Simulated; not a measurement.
# Ni2Er2In4, PBE: a self-consistent calculation at fixed positions

Program: an electronic-structure code (development build), plane waves with its own PAW datasets. The cell is a known structure type with other elements put in, then strained and with its atoms displaced. It was generated, and needn't be a real material.

## Input

Lengths are in Å, energies in eV and positions fractional. Keys for the starting density, mixing and convergence are left out.

```yaml
crystal:
  lattice:
    - [4.40294, -0.02129, 0.041388]
    - [2.227175, -5.381288, 0.043013]
    - [-0.070017, 0.031272, -7.44968]
  atoms:
    - { symbol: Ni, position: [0.850558, 0.420919, 0.761407] }
    - { symbol: Ni, position: [0.19247, 0.581011, 0.237739] }
    - { symbol: Er, position: [0.120674, 0.814213, 0.718709] }
    - { symbol: Er, position: [0.888559, 0.150373, 0.237246] }
    - { symbol: In, position: [0.332399, 0.314825, 0.955779] }
    - { symbol: In, position: [0.616946, 0.734673, 0.476213] }
    - { symbol: In, position: [0.657911, 0.732265, 0.056467] }
    - { symbol: In, position: [0.381928, 0.310349, 0.544111] }
kpoints:
  mp_grid: { grid: [5, 4, 3], shift: [0.0, 0.0, 0.0] }
magnetization:
  spin_polarized: false
scf:
  occupations: { method: fermi_dirac }
  lower_state_search: "off"
hamiltonian:
  pseudopotentials: { kind: paw }
  xc: pbe
basis:
  ecutwfc: 420
```

## Result

- Free energy: -58245.1427 eV per cell, -7280.6428 eV per atom (its zero depends on the PAW datasets)
- Energy extrapolated to zero smearing: -58244.5328 eV per cell
- Valence electrons: 132
- k-points at the start of the run: 31
- Spin: not polarised

Electrons near each atom are the smooth valence density's integral over a sphere (radii in Å: Ni 1.38, Er 1.40, In 1.40). The spheres may overlap, only waves up to 11 Å⁻¹ are summed, and the values aren't ionic charges.

| Atom | Electrons |
|---|---|
| Ni 1 | 17.58 |
| Ni 2 | 17.55 |
| Er 3 | 20.05 |
| Er 4 | 19.97 |
| In 5 | 11.65 |
| In 6 | 11.59 |
| In 7 | 11.55 |
| In 8 | 11.56 |

Long-wave Fourier components of the smooth valence density, as its integral over the cell times exp(-iG·r), in electrons:

| h k l | d, Å | Re | Im |
|---|---|---|---|
| 0 0 1 | 7.449 | -0.39 | 0.29 |
| 0 1 0 | 5.370 | -20.8 | 3.78 |
| 0 1 -1 | 4.373 | 2.34 | 0.45 |
| 0 1 1 | 4.339 | -8.12 | -9.84 |
| 1 1 0 | 4.087 | 10.5 | 5.46 |
| 1 0 0 | 4.060 | 16.2 | -3.08 |
| 0 0 2 | 3.724 | -30.4 | -12.3 |
| 1 1 -1 | 3.615 | -16.8 | 3.52 |
| 1 0 -1 | 3.586 | 0.98 | -0.11 |
| 1 1 1 | 3.552 | 7.06 | -5.33 |
| 1 0 1 | 3.544 | 6.27 | 4.60 |
| 0 1 -2 | 3.072 | -4.33 | 3.42 |
| 0 1 2 | 3.049 | 11.7 | -3.05 |
| 1 2 0 | 2.791 | 17.5 | -4.14 |

This state isn't known to be the ground state.
